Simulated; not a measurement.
# BrIN2Ca4, a composed functional: a self-consistent calculation at fixed positions

Program: an electronic-structure code (development build), plane waves with its own PAW datasets. The cell is a crystal's, with a point defect. It was generated, and needn't be a real material.

## Input

Lengths are in Å, energies in eV and positions fractional. Keys for the starting density, mixing and convergence are left out.

```yaml
crystal:
  lattice:
    - [1.834691, 3.285279, -0.013675]
    - [-1.846686, 3.292204, -0.02651]
    - [0.073432, -0.132738, 21.462269]
  atoms:
    - { symbol: Br, position: [0.343977, 0.322792, 0.747556] }
    - { symbol: I, position: [0.667758, 0.650843, 0.251131] }
    - { symbol: "N", position: [0.99605, 0.007148, 0.998098] }
    - { symbol: "N", position: [0.996958, 0.003085, 0.50258] }
    - { symbol: Ca, position: [0.320529, 0.312428, 0.084088] }
    - { symbol: Ca, position: [0.661768, 0.67458, 0.585637] }
    - { symbol: Ca, position: [0.341879, 0.344186, 0.415577] }
    - { symbol: Ca, position: [0.672771, 0.671534, 0.918334] }
kpoints:
  mp_grid: { grid: [6, 6, 1], shift: [0.5, 0.0, 0.5] }
magnetization:
  spin_polarized: false
scf:
  occupations: { method: fermi_dirac }
  lower_state_search: "off"
hamiltonian:
  pseudopotentials: { kind: paw }
  xc: { exchange: pbe, correlation: lda }
basis:
  ecutwfc: 420
```

## Result

- Free energy: -18532.9749 eV per cell, -2316.6219 eV per atom (its zero depends on the PAW datasets)
- Energy extrapolated to zero smearing: -18532.8853 eV per cell
- Valence electrons: 74
- k-points at the start of the run: 18
- Spin: not polarised

Electrons near each atom are the smooth valence density's integral over a sphere (radii in Å: Br 1.40, I 1.40, N 1.02, Ca 1.40). The spheres may overlap, only waves up to 11 Å⁻¹ are summed, and the values aren't ionic charges.

| Atom | Electrons |
|---|---|
| Br 1 | 5.96 |
| I 2 | 15.07 |
| N 3 | 4.49 |
| N 4 | 4.47 |
| Ca 5 | 8.33 |
| Ca 6 | 8.32 |
| Ca 7 | 8.32 |
| Ca 8 | 8.34 |

Long-wave Fourier components of the smooth valence density, as its integral over the cell times exp(-iG·r), in electrons:

| h k l | d, Å | Re | Im |
|---|---|---|---|
| 0 0 1 | 21.461 | -0.09 | -9.82 |
| 0 0 2 | 10.730 | 5.44 | -0.23 |
| 0 0 3 | 7.154 | 1.33 | 9.59 |
| 0 0 4 | 5.365 | 13.9 | 0.22 |
| 0 0 5 | 4.292 | -0.35 | -7.36 |
| 0 0 6 | 3.577 | -32.8 | 0.92 |
| 1 1 0 | 3.288 | -11.5 | -7.26 |
| 1 1 -1 | 3.257 | 1.01 | -3.86 |
| 1 1 1 | 3.245 | -4.26 | 2.07 |
| 0 1 0 | 3.217 | -11.3 | 5.70 |
| 1 0 0 | 3.207 | -11.3 | 6.79 |
| 0 1 -1 | 3.187 | -0.26 | -5.55 |
| 0 1 1 | 3.176 | 1.93 | 4.40 |
| 1 0 1 | 3.172 | 2.55 | 3.45 |

This state isn't known to be the ground state.
